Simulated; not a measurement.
# O2NaCr, a composed functional: a self-consistent calculation at fixed positions

Program: an electronic-structure code (development build), plane waves with its own PAW datasets. The cell is a known structure type with other elements put in, at an estimated volume. It was generated, and needn't be a real material.

## Input

Lengths are in Å, energies in eV and positions fractional. Keys for the starting density, mixing and convergence are left out.

```yaml
crystal:
  lattice:
    - [0.0, 2.880897, 0.0]
    - [2.835568, -1.440449, 0.0]
    - [-0.573913, 1.440449, -5.354077]
  atoms:
    - { symbol: O, position: [0.278, 0.761, 0.205] }
    - { symbol: O, position: [0.722, 0.239, 0.795] }
    - { symbol: Na, position: [0.5, 0.5, 0.5] }
    - { symbol: Cr, position: [0.0, 0.0, 0.0], spin: 3.0 }
kpoints:
  mp_grid: { grid: [4, 4, 2], shift: [0, 0, 0] }
magnetization:
  spin_polarized: true
scf:
  occupations: { method: methfessel_paxton, width: 0.0611 }
hamiltonian:
  pseudopotentials: { kind: paw }
  xc: { exchange: pbe, correlation: pbe, exx: { coeff: 0.407 } }
basis:
  ecutwfc: 420
```

## Result

The hybrid ran on the mesh above. Its free energy and density were then corrected to a 7×6×4 mesh, by adding the change that a PBE run showed between the two meshes.

- Free energy: -6001.5841 eV per cell, -1500.3960 eV per atom (its zero depends on the PAW datasets)
- Valence electrons: 35
- k-points at the start of the run: 20
- Spin: collinear
- Total spin moment of the cell: about 3.0 μB

Electrons near each atom are the smooth valence density's integral over a sphere (radii in Å: O 0.95, Na 1.40, Cr 1.40). The spheres may overlap, only waves up to 11 Å⁻¹ are summed, and the values aren't ionic charges. The spin moments are the program's own, from other spheres that don't overlap.

| Atom | Electrons | Spin moment, μB |
|---|---|---|
| O 1 | 5.78 | 0.01 |
| O 2 | 5.78 | 0.01 |
| Na 3 | 8.51 | 0.00 |
| Cr 4 | 13.66 | 2.50 |

Long-wave Fourier components of the smooth valence density, as its integral over the cell times exp(-iG·r), in electrons:

| h k l | d, Å | Re | Im |
|---|---|---|---|
| 0 0 1 | 5.354 | 7.07 | 0.00 |
| 0 1 0 | 2.819 | 2.96 | 0.00 |
| 0 0 2 | 2.677 | 7.76 | 0.00 |
| 0 1 -1 | 2.612 | 6.90 | 0.00 |
| 1 0 0 | 2.523 | 0.54 | 0.00 |
| 1 -1 1 | 2.523 | 0.54 | 0.00 |
| 1 0 1 | 2.468 | 6.35 | 0.00 |
| 1 -1 0 | 2.468 | 6.35 | 0.00 |
| 0 1 1 | 2.392 | 21.3 | 0.00 |
| 1 -1 2 | 2.133 | 18.6 | 0.00 |
| 1 0 -1 | 2.133 | 18.6 | 0.00 |
| 0 1 -2 | 2.054 | -2.39 | 0.00 |
| 1 0 2 | 2.037 | -1.01 | 0.00 |
| 1 -1 -1 | 2.037 | -1.01 | 0.00 |

This state isn't known to be the ground state.
